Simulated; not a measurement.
# Ru3B2Ce, a composed functional: a self-consistent calculation at fixed positions

Program: an electronic-structure code (development build), plane waves with its own PAW datasets. The cell matches entry 1510974 of the Crystallography Open Database, at 1.000 times its volume per atom.

## Input

Lengths are in Å, energies in eV and positions fractional. Keys for the starting density, mixing and convergence are left out.

```yaml
crystal:
  lattice:
    - [5.527, 0.0, 0.0]
    - [-2.7635, 4.78652, 0.0]
    - [0.0, 0.0, 2.991]
  atoms:
    - { symbol: Ru, position: [0.5, 0.0, 0.5] }
    - { symbol: Ru, position: [0.5, 0.5, 0.5] }
    - { symbol: Ru, position: [0.0, 0.5, 0.5] }
    - { symbol: B, position: [0.3333, 0.6667, 0.0] }
    - { symbol: B, position: [0.6666, 0.3333, 0.0] }
    - { symbol: Ce, position: [0.0, 0.0, 0.0] }
kpoints:
  mp_grid: { grid: [2, 2, 4], shift: [0, 0, 0] }
magnetization:
  spin_polarized: false
scf:
  occupations: { method: fermi_dirac }
hamiltonian:
  pseudopotentials: { kind: paw }
  xc: { exchange: pbe, correlation: pbe, exx: { coeff: 0.162 } }
basis:
  ecutwfc: 420
```

## Result

The hybrid ran on the mesh above. Its free energy and density were then corrected to a 4×4×6 mesh, by adding the change that a PBE run showed between the two meshes.

- Free energy: -24530.2898 eV per cell, -4088.3816 eV per atom (its zero depends on the PAW datasets)
- Valence electrons: 66
- k-points at the start of the run: 9
- Spin: not polarised

Electrons near each atom are the smooth valence density's integral over a sphere (radii in Å: Ru 1.40, B 1.15, Ce 1.40). The spheres may overlap, only waves up to 11 Å⁻¹ are summed, and the values aren't ionic charges.

| Atom | Electrons |
|---|---|
| Ru 1 | 15.57 |
| Ru 2 | 15.56 |
| Ru 3 | 15.56 |
| B 4 | 3.18 |
| B 5 | 3.18 |
| Ce 6 | 9.40 |

Long-wave Fourier components of the smooth valence density, as its integral over the cell times exp(-iG·r), in electrons:

| h k l | d, Å | Re | Im |
|---|---|---|---|
| 1 0 0 | 4.787 | -7.27 | 0.00 |
| 1 -1 0 | 4.787 | -7.27 | 0.00 |
| 0 1 0 | 4.787 | -7.26 | 0.00 |
| 0 0 1 | 2.991 | -21.7 | 0.00 |
| 2 -1 0 | 2.764 | -2.91 | 0.00 |
| 1 1 0 | 2.764 | -2.91 | 0.00 |
| 1 -2 0 | 2.764 | -2.91 | 0.00 |
| 1 0 1 | 2.537 | 10.2 | 0.00 |
| 1 0 -1 | 2.537 | 10.2 | 0.00 |
| 1 -1 1 | 2.537 | 10.2 | 0.00 |
| 1 -1 -1 | 2.537 | 10.2 | 0.00 |
| 0 1 1 | 2.537 | 10.2 | 0.00 |
| 0 1 -1 | 2.537 | 10.2 | 0.00 |
| 2 0 0 | 2.393 | 24.2 | 0.00 |

This state isn't known to be the ground state.
